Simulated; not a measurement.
# H4B4, a composed functional: a self-consistent calculation at fixed positions

Program: an electronic-structure code (development build), plane waves with its own PAW datasets. The cell is a known structure type with other elements put in, at an estimated volume. It was generated, and needn't be a real material.

## Input

Lengths are in Å, energies in eV and positions fractional. Keys for the starting density, mixing and convergence are left out.

```yaml
crystal:
  lattice:
    - [0.0, 2.605638, 0.0]
    - [2.605638, 0.0, 0.0]
    - [1.302819, 1.302819, -7.080811]
  atoms:
    - { symbol: H, position: [0.197, 0.197, 0.606] }
    - { symbol: H, position: [0.947, 0.447, 0.106] }
    - { symbol: H, position: [0.553, 0.053, 0.894] }
    - { symbol: H, position: [0.803, 0.803, 0.394] }
    - { symbol: B, position: [0.352, 0.352, 0.296] }
    - { symbol: B, position: [0.102, 0.602, 0.796] }
    - { symbol: B, position: [0.398, 0.898, 0.204] }
    - { symbol: B, position: [0.648, 0.648, 0.704] }
kpoints:
  mp_grid: { grid: [7, 7, 3], shift: [0.5, 0.5, 0.5] }
magnetization:
  spin_polarized: false
scf:
  occupations: { method: fermi_dirac }
  lower_state_search: "off"
hamiltonian:
  pseudopotentials: { kind: paw }
  xc: { exchange: rpw86, correlation: pbe }
basis:
  ecutwfc: 420
```

## Result

- Free energy: -685.5922 eV per cell, -85.6990 eV per atom (its zero depends on the PAW datasets)
- Energy extrapolated to zero smearing: -685.5610 eV per cell
- Valence electrons: 16
- k-points at the start of the run: 44
- Spin: not polarised

Electrons near each atom are the smooth valence density's integral over a sphere (radii in Å: H 0.66, B 1.15). The spheres may overlap, only waves up to 11 Å⁻¹ are summed, and the values aren't ionic charges.

| Atom | Electrons |
|---|---|
| H 1 | 0.54 |
| H 2 | 0.54 |
| H 3 | 0.54 |
| H 4 | 0.54 |
| B 5 | 3.52 |
| B 6 | 3.52 |
| B 7 | 3.52 |
| B 8 | 3.52 |

Long-wave Fourier components of the smooth valence density, as its integral over the cell times exp(-iG·r), in electrons:

| h k l | d, Å | Re | Im |
|---|---|---|---|
| 0 0 2 | 3.540 | -5.33 | 0.00 |
| 0 1 0 | 2.563 | -1.09 | 1.09 |
| 0 1 1 | 2.563 | -1.09 | -1.09 |
| 1 0 0 | 2.563 | -1.09 | -1.09 |
| 1 0 1 | 2.563 | -1.09 | 1.09 |
| 0 1 2 | 2.281 | 0.78 | -0.78 |
| 0 1 -1 | 2.281 | 0.78 | 0.78 |
| 1 0 2 | 2.281 | 0.78 | 0.78 |
| 1 0 -1 | 2.281 | 0.78 | -0.78 |
| 0 1 3 | 1.918 | 1.13 | 1.13 |
| 0 1 -2 | 1.918 | 1.14 | -1.14 |
| 1 0 3 | 1.918 | 1.13 | -1.13 |
| 1 0 -2 | 1.918 | 1.14 | 1.14 |
| 1 1 0 | 1.783 | -1.12 | 0.00 |

This state isn't known to be the ground state.
